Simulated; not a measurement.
# F4, r2SCAN: a self-consistent calculation at fixed positions

Program: an electronic-structure code (development build), plane waves with its own PAW datasets. The cell is strained, with displaced atoms. It was generated, and needn't be a real material.

## Input

Lengths are in Å, energies in eV and positions fractional. Keys for the starting density, mixing and convergence are left out.

```yaml
crystal:
  lattice:
    - [2.801297, 1.654192, -0.015997]
    - [2.820288, -1.686036, -0.026522]
    - [1.623662, -0.031719, -7.437631]
  atoms:
    - { symbol: F, position: [0.603883, 0.95506, 0.902712] }
    - { symbol: F, position: [0.038044, 0.338716, 0.59451] }
    - { symbol: F, position: [0.406845, 0.011397, 0.098847] }
    - { symbol: F, position: [0.916402, 0.673806, 0.389467] }
kpoints:
  mp_grid: { grid: [6, 6, 3], shift: [0.5, 0.0, 0.5] }
magnetization:
  spin_polarized: false
scf:
  occupations: { method: fermi_dirac }
  lower_state_search: "off"
hamiltonian:
  pseudopotentials: { kind: paw }
  xc: r2scan
basis:
  ecutwfc: 500
```

## Result

- Free energy: -3226.3133 eV per cell, -806.5783 eV per atom (its zero depends on the PAW datasets)
- Energy extrapolated to zero smearing: -3226.3125 eV per cell
- Valence electrons: 28
- k-points at the start of the run: 54
- Spin: not polarised

Electrons near each atom are the smooth valence density's integral over a sphere (radii in Å: F 0.96). The spheres may overlap, only waves up to 11 Å⁻¹ are summed, and the values aren't ionic charges.

| Atom | Electrons |
|---|---|
| F 1 | 6.47 |
| F 2 | 6.34 |
| F 3 | 6.47 |
| F 4 | 6.34 |

Long-wave Fourier components of the smooth valence density, as its integral over the cell times exp(-iG·r), in electrons:

| h k l | d, Å | Re | Im |
|---|---|---|---|
| 0 0 1 | 7.425 | 0.21 | -0.59 |
| 0 0 2 | 3.712 | 7.10 | 0.29 |
| 0 1 0 | 2.865 | 4.83 | 1.25 |
| 1 0 0 | 2.840 | 1.01 | 1.61 |
| 0 1 1 | 2.788 | 16.2 | 0.81 |
| 1 1 1 | 2.779 | 0.03 | 0.87 |
| 1 0 1 | 2.755 | -15.0 | -0.61 |
| 1 1 0 | 2.741 | -16.6 | -1.44 |
| 0 1 -1 | 2.571 | 7.27 | 1.05 |
| 1 0 -1 | 2.561 | -12.2 | -0.75 |
| 1 1 2 | 2.482 | -13.8 | -1.93 |
| 0 0 3 | 2.475 | 0.63 | 0.56 |
| 0 1 2 | 2.413 | -7.24 | -0.39 |
| 1 1 -1 | 2.405 | -2.13 | -0.21 |

This state isn't known to be the ground state.
